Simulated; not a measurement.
# B2Ru3Y, r2SCAN: a self-consistent calculation at fixed positions

Program: an electronic-structure code (development build), plane waves with its own PAW datasets. The cell is a known structure type with other elements put in, then strained and with its atoms displaced. It was generated, and needn't be a real material.

## Input

Lengths are in Å, energies in eV and positions fractional. Keys for the starting density, mixing and convergence are left out.

```yaml
crystal:
  lattice:
    - [5.42345, -0.015305, 0.013694]
    - [-2.72498, 4.808675, 0.014339]
    - [0.007414, 0.013244, 2.908356]
  atoms:
    - { symbol: B, position: [0.336592, 0.666167, 0.922115] }
    - { symbol: B, position: [0.666578, 0.332728, 0.972482] }
    - { symbol: Ru, position: [0.46958, 0.986154, 0.481072] }
    - { symbol: Ru, position: [0.517345, 0.529281, 0.487665] }
    - { symbol: Ru, position: [0.018368, 0.50756, 0.532784] }
    - { symbol: "Y", position: [0.998012, 0.983065, 0.007872] }
kpoints:
  mp_grid: { grid: [4, 4, 6], shift: [0.5, 0.5, 0.5] }
magnetization:
  spin_polarized: false
scf:
  occupations: { method: fermi_dirac }
  lower_state_search: "off"
hamiltonian:
  pseudopotentials: { kind: paw }
  xc: r2scan
basis:
  ecutwfc: 500
```

## Result

- Free energy: -21846.8403 eV per cell, -3641.1400 eV per atom (its zero depends on the PAW datasets)
- Energy extrapolated to zero smearing: -21846.7806 eV per cell
- Valence electrons: 65
- k-points at the start of the run: 48
- Spin: not polarised

Electrons near each atom are the smooth valence density's integral over a sphere (radii in Å: B 1.15, Ru 1.40, Y 1.40). The spheres may overlap, only waves up to 11 Å⁻¹ are summed, and the values aren't ionic charges.

| Atom | Electrons |
|---|---|
| B 1 | 3.76 |
| B 2 | 3.14 |
| Ru 3 | 15.70 |
| Ru 4 | 15.73 |
| Ru 5 | 15.79 |
| Y 6 | 9.05 |

Long-wave Fourier components of the smooth valence density, as the integral over the cell of the density times exp(-iG·r), in electrons:

| h k l | d, Å | Re | Im |
|---|---|---|---|
| 0 1 0 | 4.801 | -7.18 | 5.00 |
| 1 -1 0 | 4.734 | -7.22 | -0.20 |
| 1 0 0 | 4.711 | -7.11 | -2.44 |
| 0 0 1 | 2.908 | -20.4 | 0.79 |
| 1 -2 0 | 2.763 | -1.72 | -3.65 |
| 1 1 0 | 2.750 | -1.89 | -3.00 |
| 2 -1 0 | 2.712 | -2.19 | 4.00 |
| 0 1 1 | 2.497 | 10.7 | -4.74 |
| 1 0 1 | 2.485 | 11.4 | 4.25 |
| 1 -1 1 | 2.478 | 10.3 | -2.59 |
| 1 -1 -1 | 2.478 | 11.3 | 1.12 |
| 0 1 -1 | 2.478 | 10.9 | 0.37 |
| 1 0 -1 | 2.465 | 10.5 | -0.90 |
| 0 2 0 | 2.400 | 24.8 | -1.32 |

This state isn't known to be the ground state.
